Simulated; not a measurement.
# AuSe6Ca, PBE: a self-consistent calculation at fixed positions

Program: an electronic-structure code (development build), plane waves with its own PAW datasets. The cell is a known structure type with other elements put in, at an estimated volume. It was generated, and needn't be a real material.

## Input

Lengths are in Å, energies in eV and positions fractional. Keys for the starting density, mixing and convergence are left out.

```yaml
crystal:
  lattice:
    - [6.387853, 0.0, 0.0]
    - [-3.193927, 5.532052, 0.0]
    - [-3.193927, 1.844017, 6.005887]
  atoms:
    - { symbol: Au, position: [0.0, 0.0, 0.0] }
    - { symbol: Se, position: [0.245, 0.095, 0.79] }
    - { symbol: Se, position: [0.905, 0.36, 0.79] }
    - { symbol: Se, position: [0.64, 0.755, 0.79] }
    - { symbol: Se, position: [0.755, 0.905, 0.21] }
    - { symbol: Se, position: [0.095, 0.64, 0.21] }
    - { symbol: Se, position: [0.36, 0.245, 0.21] }
    - { symbol: Ca, position: [0.5, 0.5, 0.5] }
kpoints:
  mp_grid: { grid: [4, 4, 3], shift: [0.5, 0.5, 0.0] }
magnetization:
  spin_polarized: false
scf:
  occupations: { method: fermi_dirac, width: 0.038 }
  lower_state_search: "off"
hamiltonian:
  pseudopotentials: { kind: paw }
  xc: pbe
basis:
  ecutwfc: 420
```

## Result

- Free energy: -47776.5263 eV per cell, -5972.0658 eV per atom (its zero depends on the PAW datasets)
- Energy extrapolated to zero smearing: -47776.5000 eV per cell
- Valence electrons: 125
- k-points at the start of the run: 24
- Spin: not polarised

Electrons near each atom are the smooth valence density's integral over a sphere (radii in Å: Au 1.40, Se 1.40, Ca 1.40). The spheres may overlap, only waves up to 11 Å⁻¹ are summed, and the values aren't ionic charges.

| Atom | Electrons |
|---|---|
| Au 1 | 18.69 |
| Se 2 | 14.99 |
| Se 3 | 14.99 |
| Se 4 | 14.99 |
| Se 5 | 14.99 |
| Se 6 | 14.99 |
| Se 7 | 14.99 |
| Ca 8 | 8.67 |

Long-wave Fourier components of the smooth valence density, as its integral over the cell times exp(-iG·r), in electrons:

| h k l | d, Å | Re | Im |
|---|---|---|---|
| 0 0 1 | 6.006 | 29.6 | 0.00 |
| 1 0 0 | 5.288 | 14.1 | 0.00 |
| 1 -1 -1 | 5.288 | 14.1 | 0.00 |
| 0 1 0 | 5.288 | 14.1 | 0.00 |
| 0 1 1 | 4.714 | 32.7 | 0.00 |
| 1 0 -1 | 4.714 | 32.7 | 0.00 |
| 1 -1 0 | 4.714 | 32.7 | 0.00 |
| 0 1 -1 | 3.493 | 12.9 | 0.00 |
| 1 0 1 | 3.493 | 12.9 | 0.00 |
| 1 -1 -2 | 3.493 | 12.9 | 0.00 |
| 1 -2 -1 | 3.194 | -13.8 | 0.00 |
| 1 1 0 | 3.194 | -13.8 | 0.00 |
| 2 -1 -1 | 3.194 | -13.8 | 0.00 |
| 0 1 2 | 3.019 | 5.24 | 0.00 |

This state isn't known to be the ground state.
